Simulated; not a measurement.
# GaHSnBa, a composed functional: a self-consistent calculation at fixed positions

Program: an electronic-structure code (development build), plane waves with its own PAW datasets. The cell matches entry 4124025 of the Crystallography Open Database, at 1.036 times its volume per atom.

## Input

Lengths are in Å, energies in eV and positions fractional. Keys for the starting density, mixing and convergence are left out.

```yaml
crystal:
  lattice:
    - [4.645785, 0.0, 0.0]
    - [-2.322893, 4.023369, 0.0]
    - [0.0, 0.0, 5.489967]
  atoms:
    - { symbol: Ga, position: [0.6667, 0.3333, 0.5877] }
    - { symbol: H, position: [0.6667, 0.3333, 0.9092] }
    - { symbol: Sn, position: [0.3333, 0.6667, 0.4594] }
    - { symbol: Ba, position: [0.0, 0.0, 0.0] }
kpoints:
  mp_grid: { grid: [3, 3, 2], shift: [0, 0, 0] }
magnetization:
  spin_polarized: false
scf:
  occupations: { method: gaussian, width: 0.0436 }
hamiltonian:
  pseudopotentials: { kind: paw }
  xc:
    exchange: hjs_pbesol
    correlation: pbesol
    exx: { coeff: 0.258, omega: 0.24 }
basis:
  ecutwfc: 420
```

## Result

The hybrid ran on the mesh above. Its free energy and density were then corrected to a 5×5×4 mesh, by adding the change that a PBEsol run showed between the two meshes.

- Free energy: -15639.7414 eV per cell, -3909.9353 eV per atom (its zero depends on the PAW datasets)
- Valence electrons: 38
- k-points at the start of the run: 8
- Spin: not polarised

Electrons near each atom are the smooth valence density's integral over a sphere (radii in Å: Ga 1.40, H 0.66, Sn 1.40, Ba 1.40). The spheres may overlap, only waves up to 11 Å⁻¹ are summed, and the values aren't ionic charges.

| Atom | Electrons |
|---|---|
| Ga 1 | 11.99 |
| H 2 | 0.64 |
| Sn 3 | 12.29 |
| Ba 4 | 7.32 |

Long-wave Fourier components of the smooth valence density, as its integral over the cell times exp(-iG·r), in electrons:

| h k l | d, Å | Re | Im |
|---|---|---|---|
| 0 0 1 | 5.490 | -13.4 | 3.53 |
| 1 0 0 | 4.023 | -5.55 | 0.92 |
| 0 1 0 | 4.023 | -5.55 | -0.92 |
| 1 -1 0 | 4.023 | -5.56 | -0.92 |
| 1 0 1 | 3.245 | 5.21 | -0.68 |
| 1 0 -1 | 3.245 | 18.4 | 2.42 |
| 0 1 1 | 3.245 | 18.4 | -2.42 |
| 0 1 -1 | 3.245 | 5.21 | 0.68 |
| 1 -1 1 | 3.245 | 18.4 | -2.43 |
| 1 -1 -1 | 3.245 | 5.22 | 0.68 |
| 0 0 2 | 2.745 | 13.5 | -3.46 |
| 1 1 0 | 2.323 | 16.3 | 0.00 |
| 2 -1 0 | 2.323 | 16.3 | 0.00 |
| 1 -2 0 | 2.323 | 16.3 | 0.00 |

This state isn't known to be the ground state.
